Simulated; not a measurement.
# Sr2GaTaO6, PBE: a self-consistent calculation at fixed positions

Program: an electronic-structure code (development build), plane waves with its own PAW datasets. The cell is strained, with displaced atoms. It was generated, and needn't be a real material.

## Input

Lengths are in Å, energies in eV and positions fractional. Keys for the starting density, mixing and convergence are left out.

```yaml
crystal:
  lattice:
    - [0.062887, 5.676686, 0.097897]
    - [5.647931, 0.062887, 0.018939]
    - [2.841999, 2.800474, -3.842057]
  atoms:
    - { symbol: Sr, position: [0.774794, 0.253728, 0.487233] }
    - { symbol: Sr, position: [0.234246, 0.773199, 0.479512] }
    - { symbol: Ga, position: [0.977933, 0.982477, 0.065189] }
    - { symbol: Ta, position: [0.497957, 0.497475, 0.052277] }
    - { symbol: O, position: [0.246374, 0.242278, 0.503956] }
    - { symbol: O, position: [0.760757, 0.754806, 0.481429] }
    - { symbol: O, position: [0.25229, 0.267596, 0.958993] }
    - { symbol: O, position: [0.270687, 0.761373, 0.013989] }
    - { symbol: O, position: [0.778366, 0.731983, 0.00512] }
    - { symbol: O, position: [0.754526, 0.221849, 0.977294] }
kpoints:
  mp_grid: { grid: [4, 4, 5], shift: [0.0, 0.5, 0.5] }
magnetization:
  spin_polarized: false
scf:
  occupations: { method: fermi_dirac }
  lower_state_search: "off"
hamiltonian:
  pseudopotentials: { kind: paw }
  xc: pbe
basis:
  ecutwfc: 420
```

## Result

- Free energy: -24218.6010 eV per cell, -2421.8601 eV per atom (its zero depends on the PAW datasets)
- Energy extrapolated to zero smearing: -24218.6010 eV per cell
- Valence electrons: 82
- k-points at the start of the run: 40
- Spin: not polarised

Electrons near each atom are the smooth valence density's integral over a sphere (radii in Å: Sr 1.40, Ga 1.40, Ta 1.40, O 0.95). The spheres may overlap, only waves up to 11 Å⁻¹ are summed, and the values aren't ionic charges.

| Atom | Electrons |
|---|---|
| Sr 1 | 8.06 |
| Sr 2 | 8.07 |
| Ga 3 | 13.82 |
| Ta 4 | 12.02 |
| O 5 | 5.83 |
| O 6 | 5.88 |
| O 7 | 5.69 |
| O 8 | 5.76 |
| O 9 | 5.77 |
| O 10 | 5.73 |

Long-wave Fourier components of the smooth valence density, as its integral over the cell times exp(-iG·r), in electrons:

| h k l | d, Å | Re | Im |
|---|---|---|---|
| 1 0 0 | 4.665 | 3.95 | 1.30 |
| 0 1 0 | 4.587 | 2.82 | 1.00 |
| 0 1 1 | 4.560 | 4.28 | -0.32 |
| 1 0 1 | 4.513 | 0.49 | -0.18 |
| 1 1 1 | 4.047 | 15.8 | -3.89 |
| 1 -1 0 | 3.959 | 16.7 | -0.35 |
| 0 0 1 | 3.899 | 15.2 | -7.00 |
| 1 1 0 | 2.850 | 14.3 | 2.10 |
| 2 0 1 | 2.837 | 14.7 | -0.79 |
| 0 2 1 | 2.823 | 14.8 | -5.56 |
| 1 -1 -1 | 2.806 | 13.3 | 5.50 |
| 1 1 2 | 2.767 | 11.3 | -8.96 |
| 1 -1 1 | 2.750 | 12.5 | -2.93 |
| 2 1 1 | 2.455 | -1.88 | 1.65 |

This state isn't known to be the ground state.
